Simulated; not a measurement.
# CuP, PBE: a self-consistent calculation at fixed positions

Program: an electronic-structure code (development build), plane waves with its own PAW datasets. The cell is a known structure type with other elements put in, at an estimated volume. It was generated, and needn't be a real material.

## Input

Lengths are in Å, energies in eV and positions fractional. Keys for the starting density, mixing and convergence are left out.

```yaml
crystal:
  lattice:
    - [0.0, 2.43085821, 2.43085821]
    - [2.43085821, 0.0, 2.43085821]
    - [2.43085821, 2.43085821, 0.0]
  atoms:
    - { symbol: Cu, position: [0.0, 0.0, 0.0], spin: 2.0 }
    - { symbol: P, position: [0.5, 0.5, 0.5] }
kpoints:
  mp_grid: { grid: [6, 6, 6], shift: [0.0, 0.0, 0.0] }
magnetization:
  spin_polarized: true
scf:
  occupations: { method: fermi_dirac, width: 0.0588 }
hamiltonian:
  pseudopotentials: { kind: paw }
  xc: pbe
basis:
  ecutwfc: 420
```

## Result

- Free energy: -7380.4633 eV per cell, -3690.2317 eV per atom (its zero depends on the PAW datasets)
- Energy extrapolated to zero smearing: -7380.4543 eV per cell
- Valence electrons: 24
- k-points at the start of the run: 16
- Spin: collinear, with every site's spin moment under 0.01 μB

Electrons near each atom are the smooth valence density's integral over a sphere (radii in Å: Cu 1.40, P 1.39). The spheres may overlap, only waves up to 11 Å⁻¹ are summed, and the values aren't ionic charges.

| Atom | Electrons |
|---|---|
| Cu 1 | 18.77 |
| P 2 | 4.62 |

Long-wave Fourier components of the smooth valence density, as its integral over the cell times exp(-iG·r), in electrons:

| h k l | d, Å | Re | Im |
|---|---|---|---|
| 0 0 1 | 2.807 | 12.6 | 0.00 |
| 0 1 0 | 2.807 | 12.6 | 0.00 |
| 1 0 0 | 2.807 | 12.6 | 0.00 |
| 1 1 1 | 2.807 | 12.6 | 0.00 |
| 0 1 1 | 2.431 | 13.9 | 0.00 |
| 1 0 1 | 2.431 | 13.9 | 0.00 |
| 1 1 0 | 2.431 | 13.9 | 0.00 |
| 0 1 -1 | 1.719 | 9.90 | 0.00 |
| 1 0 -1 | 1.719 | 9.90 | 0.00 |
| 1 1 2 | 1.719 | 9.90 | 0.00 |
| 1 2 1 | 1.719 | 9.90 | 0.00 |
| 1 -1 0 | 1.719 | 9.90 | 0.00 |
| 2 1 1 | 1.719 | 9.90 | 0.00 |
| 1 2 2 | 1.466 | 8.53 | 0.00 |

This state isn't known to be the ground state.
